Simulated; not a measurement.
# Ca2Te2, PBE: a self-consistent calculation at fixed positions

Program: an electronic-structure code (development build), plane waves with its own PAW datasets. The cell is strained, with displaced atoms. It was generated, and needn't be a real material. It carries a charge of +1 e.

## Input

Lengths are in Å, energies in eV and positions fractional. Keys for the starting density, mixing and convergence are left out.

```yaml
crystal:
  lattice:
    - [-3.202698, 0.017626, 3.218425]
    - [3.201042, 0.01071, 3.216769]
    - [-0.006916, 6.540244, 0.028336]
  atoms:
    - { symbol: Ca, position: [0.97485, 0.01258, 0.008662], spin: 0.25 }
    - { symbol: Ca, position: [0.491928, 0.497886, 0.502184], spin: 0.25 }
    - { symbol: Te, position: [0.030793, 0.981548, 0.482051], spin: 0.25 }
    - { symbol: Te, position: [0.532321, 0.482132, 0.990251], spin: 0.25 }
kpoints:
  mp_grid: { grid: [4, 4, 3], shift: [0.0, 0.0, 0.5] }
magnetization:
  spin_polarized: true
scf:
  occupations: { method: fermi_dirac, width: 0.0558 }
hamiltonian:
  pseudopotentials: { kind: paw }
  xc: pbe
basis:
  ecutwfc: 420
total_charge: 1.0
```

## Result

- Free energy: -17606.0992 eV per cell, -4401.5248 eV per atom (its zero depends on the PAW datasets)
- Energy extrapolated to zero smearing: -17606.0779 eV per cell
- Valence electrons: 51
- k-points at the start of the run: 26
- Spin: collinear, with every site's spin moment under 0.01 μB

Electrons near each atom are the smooth valence density's integral over a sphere (radii in Å: Ca 1.40, Te 1.40). The spheres may overlap, only waves up to 11 Å⁻¹ are summed, and the values aren't ionic charges.

| Atom | Electrons |
|---|---|
| Ca 1 | 8.33 |
| Ca 2 | 8.30 |
| Te 3 | 14.07 |
| Te 4 | 14.07 |

Long-wave Fourier components of the smooth valence density, as the integral over the cell of the density times exp(-iG·r), in electrons:

| h k l | d, Å | Re | Im |
|---|---|---|---|
| 0 0 1 | 6.540 | 0.06 | -1.08 |
| 1 0 0 | 4.540 | -0.06 | 0.90 |
| 0 1 0 | 4.538 | -0.03 | -0.63 |
| 1 0 1 | 3.743 | -9.11 | 3.42 |
| 0 1 1 | 3.736 | -8.81 | -5.35 |
| 0 1 -1 | 3.720 | -9.17 | -0.59 |
| 1 0 -1 | 3.716 | -8.43 | 8.10 |
| 0 0 2 | 3.270 | 31.7 | 2.68 |
| 1 1 0 | 3.217 | 31.5 | -0.83 |
| 1 -1 0 | 3.202 | 30.4 | -4.50 |
| 1 1 1 | 2.897 | 0.01 | -0.73 |
| 1 -1 1 | 2.878 | -0.21 | 0.33 |
| 1 1 -1 | 2.877 | 0.03 | 0.65 |
| 1 -1 -1 | 2.873 | -0.06 | 1.65 |

This state isn't known to be the ground state.
